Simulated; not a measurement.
# Se4In2Zn, r2SCAN: a self-consistent calculation at fixed positions

Program: an electronic-structure code (development build), plane waves with its own PAW datasets. The cell is strained, with displaced atoms. It was generated, and needn't be a real material.

## Input

Lengths are in Å, energies in eV and positions fractional. Keys for the starting density, mixing and convergence are left out.

```yaml
crystal:
  lattice:
    - [-0.03782, 5.75241, -0.027399]
    - [5.658789, -0.03782, 0.052737]
    - [2.757757, 2.88469, -5.766795]
  atoms:
    - { symbol: Se, position: [0.402473, 0.374961, 0.75257] }
    - { symbol: Se, position: [0.638123, 0.093681, 0.288383] }
    - { symbol: Se, position: [0.921528, 0.899147, 0.742534] }
    - { symbol: Se, position: [0.080761, 0.615697, 0.248112] }
    - { symbol: In, position: [0.772261, 0.231482, 0.495333] }
    - { symbol: Zn, position: [0.056215, 0.103738, 0.981961] }
    - { symbol: In, position: [0.477517, 0.479923, 0.006786] }
kpoints:
  mp_grid: { grid: [4, 4, 3], shift: [0.5, 0.0, 0.0] }
magnetization:
  spin_polarized: false
scf:
  occupations: { method: fermi_dirac }
  lower_state_search: "off"
hamiltonian:
  pseudopotentials: { kind: paw }
  xc: r2scan
basis:
  ecutwfc: 500
```

## Result

- Free energy: -36463.9382 eV per cell, -5209.1340 eV per atom (its zero depends on the PAW datasets)
- Energy extrapolated to zero smearing: -36463.9382 eV per cell
- Valence electrons: 102
- k-points at the start of the run: 24
- Spin: not polarised

Electrons near each atom are the smooth valence density's integral over a sphere (radii in Å: Se 1.40, In 1.40, Zn 1.40). The spheres may overlap, only waves up to 11 Å⁻¹ are summed, and the values aren't ionic charges.

| Atom | Electrons |
|---|---|
| Se 1 | 15.55 |
| Se 2 | 15.26 |
| Se 3 | 15.04 |
| Se 4 | 15.24 |
| In 5 | 11.92 |
| Zn 6 | 11.51 |
| In 7 | 11.54 |

Long-wave Fourier components of the smooth valence density, as the integral over the cell of the density times exp(-iG·r), in electrons:

| h k l | d, Å | Re | Im |
|---|---|---|---|
| 0 0 1 | 5.779 | 6.82 | 0.77 |
| 1 0 1 | 5.169 | 5.02 | -19.3 |
| 1 0 0 | 5.130 | 5.00 | 7.64 |
| 0 1 0 | 5.119 | 1.69 | -17.8 |
| 0 1 1 | 5.045 | -3.13 | 6.00 |
| 1 -1 0 | 4.060 | 9.76 | 2.14 |
| 1 1 1 | 4.007 | 5.92 | 4.62 |
| 1 -1 1 | 3.353 | 30.8 | 46.2 |
| 1 1 0 | 3.303 | 22.5 | 39.0 |
| 1 -1 -1 | 3.292 | 22.5 | -46.0 |
| 1 1 2 | 3.283 | 15.8 | -48.1 |
| 1 0 2 | 3.215 | -6.08 | 0.32 |
| 0 1 -1 | 3.212 | -7.98 | 1.09 |
| 1 0 -1 | 3.187 | -4.23 | -13.4 |

This state isn't known to be the ground state.
